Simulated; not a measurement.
# Cl6Si2, a composed functional: a self-consistent calculation at fixed positions

Program: an electronic-structure code (development build), plane waves with its own PAW datasets. The cell is a known structure type with other elements put in, then strained and with its atoms displaced. It was generated, and needn't be a real material.

## Input

Lengths are in Å, energies in eV and positions fractional. Keys for the starting density, mixing and convergence are left out.

```yaml
crystal:
  lattice:
    - [3.140078, 5.512668, -0.009692]
    - [-3.142567, 5.514105, -0.03235]
    - [0.024409, -0.026149, 6.868905]
  atoms:
    - { symbol: Cl, position: [0.071694, 0.326269, 0.222469] }
    - { symbol: Cl, position: [0.616276, 0.409259, 0.760549] }
    - { symbol: Cl, position: [0.602177, 0.079406, 0.235205] }
    - { symbol: Cl, position: [0.996527, 0.684661, 0.782842] }
    - { symbol: Cl, position: [0.32411, 0.617789, 0.239853] }
    - { symbol: Cl, position: [0.363631, 0.969813, 0.749273] }
    - { symbol: Si, position: [0.345921, 0.341235, 0.249392] }
    - { symbol: Si, position: [0.648684, 0.713742, 0.74301] }
kpoints:
  mp_grid: { grid: [2, 2, 2], shift: [0, 0, 0] }
magnetization:
  spin_polarized: false
scf:
  occupations: { method: fermi_dirac }
hamiltonian:
  pseudopotentials: { kind: paw }
  xc:
    exchange: pbe
    correlation: pbe
    exx: { coeff: 0.356, omega: 0.21 }
total_charge: 1
basis:
  ecutwfc: 420
```

## Result

The hybrid ran on the mesh above. Its free energy and density were then corrected to a 4×4×3 mesh, by adding the change that a PBE run showed between the two meshes.

- Free energy: -7756.6200 eV per cell, -969.5775 eV per atom (its zero depends on the PAW datasets)
- Valence electrons: 49
- k-points at the start of the run: 8
- Spin: not polarised

Electrons near each atom are the smooth valence density's integral over a sphere (radii in Å: Cl 1.28, Si 1.40). The spheres may overlap, only waves up to 11 Å⁻¹ are summed, and the values aren't ionic charges.

| Atom | Electrons |
|---|---|
| Cl 1 | 6.47 |
| Cl 2 | 6.28 |
| Cl 3 | 6.63 |
| Cl 4 | 6.21 |
| Cl 5 | 6.56 |
| Cl 6 | 6.54 |
| Si 7 | 6.55 |
| Si 8 | 4.63 |

Long-wave Fourier components of the smooth valence density, as its integral over the cell times exp(-iG·r), in electrons:

| h k l | d, Å | Re | Im |
|---|---|---|---|
| 0 0 1 | 6.869 | 3.43 | 0.25 |
| 1 1 0 | 5.513 | -3.81 | 3.54 |
| 0 1 0 | 5.460 | -5.37 | -0.32 |
| 1 0 0 | 5.458 | -7.00 | -4.43 |
| 1 1 -1 | 4.316 | -7.86 | -0.16 |
| 0 1 -1 | 4.295 | 8.86 | -1.25 |
| 1 1 1 | 4.284 | 6.75 | 2.47 |
| 1 0 1 | 4.278 | -5.41 | -0.71 |
| 1 0 -1 | 4.268 | 7.68 | -0.11 |
| 0 1 1 | 4.253 | -10.5 | 0.66 |
| 0 0 2 | 3.434 | -26.6 | -0.74 |
| 1 2 0 | 3.173 | -8.91 | 0.15 |
| 2 1 0 | 3.172 | -7.85 | 1.68 |
| 1 -1 0 | 3.141 | -6.00 | -1.17 |

This state isn't known to be the ground state.
